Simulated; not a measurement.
# Te2Au2KNa, a composed functional: a self-consistent calculation at fixed positions

Program: an electronic-structure code (development build), plane waves with its own PAW datasets. The cell is a crystal's, with a point defect. It was generated, and needn't be a real material.

## Input

Lengths are in Å, energies in eV and positions fractional. Keys for the starting density, mixing and convergence are left out.

```yaml
crystal:
  lattice:
    - [4.701501, 0.098845, 0.02598]
    - [-2.265148, 4.075635, -0.072897]
    - [0.048257, -0.128489, 8.642894]
  atoms:
    - { symbol: Te, position: [0.324206, 0.656514, 0.750538] }
    - { symbol: Te, position: [0.679202, 0.347566, 0.251433] }
    - { symbol: Au, position: [0.314759, 0.64201, 0.248199] }
    - { symbol: Au, position: [0.696121, 0.341743, 0.744955] }
    - { symbol: K, position: [0.987478, 0.012037, 0.009778] }
    - { symbol: Na, position: [0.007696, 0.013195, 0.489719] }
kpoints:
  mp_grid: { grid: [3, 3, 1], shift: [0, 0, 0] }
magnetization:
  spin_polarized: false
scf:
  occupations: { method: fermi_dirac, width: 0.0521 }
hamiltonian:
  pseudopotentials: { kind: paw }
  xc: { exchange: pbe, correlation: pbe, exx: { coeff: 0.189 } }
basis:
  ecutwfc: 420
```

## Result

The hybrid ran on the mesh above. Its free energy and density were then corrected to a 4×5×2 mesh, by adding the change that a PBE run showed between the two meshes.

- Free energy: -43292.8720 eV per cell, -7215.4787 eV per atom (its zero depends on the PAW datasets)
- Valence electrons: 88
- k-points at the start of the run: 5
- Spin: not polarised

Electrons near each atom are the smooth valence density's integral over a sphere (radii in Å: Te 1.40, Au 1.40, K 1.40, Na 1.40). The spheres may overlap, only waves up to 11 Å⁻¹ are summed, and the values aren't ionic charges.

| Atom | Electrons |
|---|---|
| Te 1 | 14.16 |
| Te 2 | 14.20 |
| Au 3 | 17.88 |
| Au 4 | 17.87 |
| K 5 | 7.87 |
| Na 6 | 8.16 |

Long-wave Fourier components of the smooth valence density, as its integral over the cell times exp(-iG·r), in electrons:

| h k l | d, Å | Re | Im |
|---|---|---|---|
| 0 0 1 | 8.640 | -0.75 | -1.01 |
| 0 0 2 | 4.320 | -39.9 | -0.82 |
| 1 0 0 | 4.157 | -7.37 | 0.64 |
| 0 1 0 | 4.121 | -16.8 | -1.82 |
| 1 -1 0 | 4.010 | -13.5 | 2.51 |
| 0 1 -1 | 3.763 | -4.87 | 0.18 |
| 1 0 -1 | 3.753 | 4.65 | 0.29 |
| 1 0 1 | 3.740 | -6.80 | -0.02 |
| 0 1 1 | 3.677 | 2.84 | 1.29 |
| 1 -1 1 | 3.672 | 2.79 | -1.56 |
| 1 -1 -1 | 3.603 | -4.92 | 4.02 |
| 0 1 -2 | 3.027 | 36.4 | -1.03 |
| 1 0 -2 | 3.002 | 27.8 | -0.78 |
| 1 0 2 | 2.989 | 28.7 | 0.19 |

This state isn't known to be the ground state.
